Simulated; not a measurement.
# Ba8Ag8Bi8, PBE: a self-consistent calculation at fixed positions

Program: an electronic-structure code (development build), plane waves with its own PAW datasets. The cell is disordered. It was generated, and needn't be a real material.

## Input

Lengths are in Å, energies in eV and positions fractional. Keys for the starting density, mixing and convergence are left out.

```yaml
crystal:
  lattice:
    - [9.768613, 0.446874, 0.835447]
    - [0.025486, 8.653723, 0.144739]
    - [-0.298831, 0.138727, 9.417078]
  atoms:
    - { symbol: Ba, position: [0.961752, 0.991407, 0.489927] }
    - { symbol: Ba, position: [0.881854, 0.057701, 0.108057] }
    - { symbol: Ba, position: [0.45962, 0.514146, 0.710577] }
    - { symbol: Ba, position: [0.838696, 0.436728, 0.792106] }
    - { symbol: Ba, position: [0.760947, 0.655031, 0.130041] }
    - { symbol: Ba, position: [0.701664, 0.851207, 0.767069] }
    - { symbol: Ba, position: [0.130021, 0.136679, 0.803074] }
    - { symbol: Ba, position: [0.208015, 0.473795, 0.026095] }
    - { symbol: Ag, position: [0.440011, 0.177692, 0.91278] }
    - { symbol: Ag, position: [0.523532, 0.946388, 0.141522] }
    - { symbol: Ag, position: [0.43049, 0.628126, 0.231778] }
    - { symbol: Ag, position: [0.180364, 0.853921, 0.12807] }
    - { symbol: Ag, position: [0.178788, 0.729296, 0.63513] }
    - { symbol: Ag, position: [0.13374, 0.620588, 0.352804] }
    - { symbol: Ag, position: [0.844061, 0.606259, 0.468108] }
    - { symbol: Ag, position: [0.252545, 0.318397, 0.509077] }
    - { symbol: Bi, position: [0.654453, 0.873639, 0.410601] }
    - { symbol: Bi, position: [0.281977, 0.141838, 0.230074] }
    - { symbol: Bi, position: [0.010045, 0.77018, 0.898308] }
    - { symbol: Bi, position: [0.535813, 0.199706, 0.384855] }
    - { symbol: Bi, position: [0.374163, 0.954589, 0.524736] }
    - { symbol: Bi, position: [0.02112, 0.321127, 0.30228] }
    - { symbol: Bi, position: [0.369787, 0.856161, 0.876043] }
    - { symbol: Bi, position: [0.619932, 0.318296, 0.099193] }
kpoints:
  mp_grid: { grid: [2, 2, 2], shift: [0.5, 0.0, 0.0] }
magnetization:
  spin_polarized: false
scf:
  occupations: { method: fermi_dirac }
  lower_state_search: "off"
hamiltonian:
  pseudopotentials: { kind: paw }
  xc: pbe
basis:
  ecutwfc: 420
```

## Result

- Free energy: -207494.4182 eV per cell, -8645.6008 eV per atom (its zero depends on the PAW datasets)
- Energy extrapolated to zero smearing: -207494.1659 eV per cell
- Valence electrons: 352
- k-points at the start of the run: 4
- Spin: not polarised

Electrons near each atom are the smooth valence density's integral over a sphere (radii in Å: Ba 1.40, Ag 1.40, Bi 1.40). The spheres may overlap, only waves up to 11 Å⁻¹ are summed, and the values aren't ionic charges.

| Atom | Electrons |
|---|---|
| Ba 1 | 7.40 |
| Ba 2 | 7.44 |
| Ba 3 | 7.37 |
| Ba 4 | 7.39 |
| Ba 5 | 7.44 |
| Ba 6 | 7.43 |
| Ba 7 | 7.43 |
| Ba 8 | 7.42 |
| Ag 9 | 18.03 |
| Ag 10 | 18.03 |
| Ag 11 | 17.90 |
| Ag 12 | 18.03 |
| Ag 13 | 17.99 |
| Ag 14 | 17.96 |
| Ag 15 | 17.98 |
| Ag 16 | 17.96 |
| Bi 17 | 12.99 |
| Bi 18 | 12.91 |
| Bi 19 | 13.02 |
| Bi 20 | 12.90 |
| Bi 21 | 12.86 |
| Bi 22 | 12.94 |
| Bi 23 | 12.92 |
| Bi 24 | 12.93 |

Long-wave Fourier components of the smooth valence density, as the integral over the cell of the density times exp(-iG·r), in electrons:

| h k l | d, Å | Re | Im |
|---|---|---|---|
| 1 0 0 | 9.789 | -22.4 | -58.1 |
| 0 0 1 | 9.405 | -6.85 | -50.8 |
| 0 1 0 | 8.641 | 18.1 | 32.6 |
| 1 0 1 | 6.968 | -21.8 | 16.3 |
| 1 1 0 | 6.639 | -33.2 | 16.1 |
| 1 0 -1 | 6.610 | -22.8 | -8.77 |
| 0 1 1 | 6.456 | 17.2 | -3.02 |
| 1 -1 0 | 6.328 | -33.6 | -32.9 |
| 0 1 -1 | 6.274 | 32.0 | -7.66 |
| 1 1 1 | 5.578 | 29.5 | 2.38 |
| 1 -1 1 | 5.282 | 12.1 | -9.23 |
| 1 1 -1 | 5.282 | 33.9 | -15.9 |
| 1 -1 -1 | 5.219 | -29.0 | -28.0 |
| 2 0 0 | 4.894 | 2.60 | -5.37 |

This state isn't known to be the ground state.
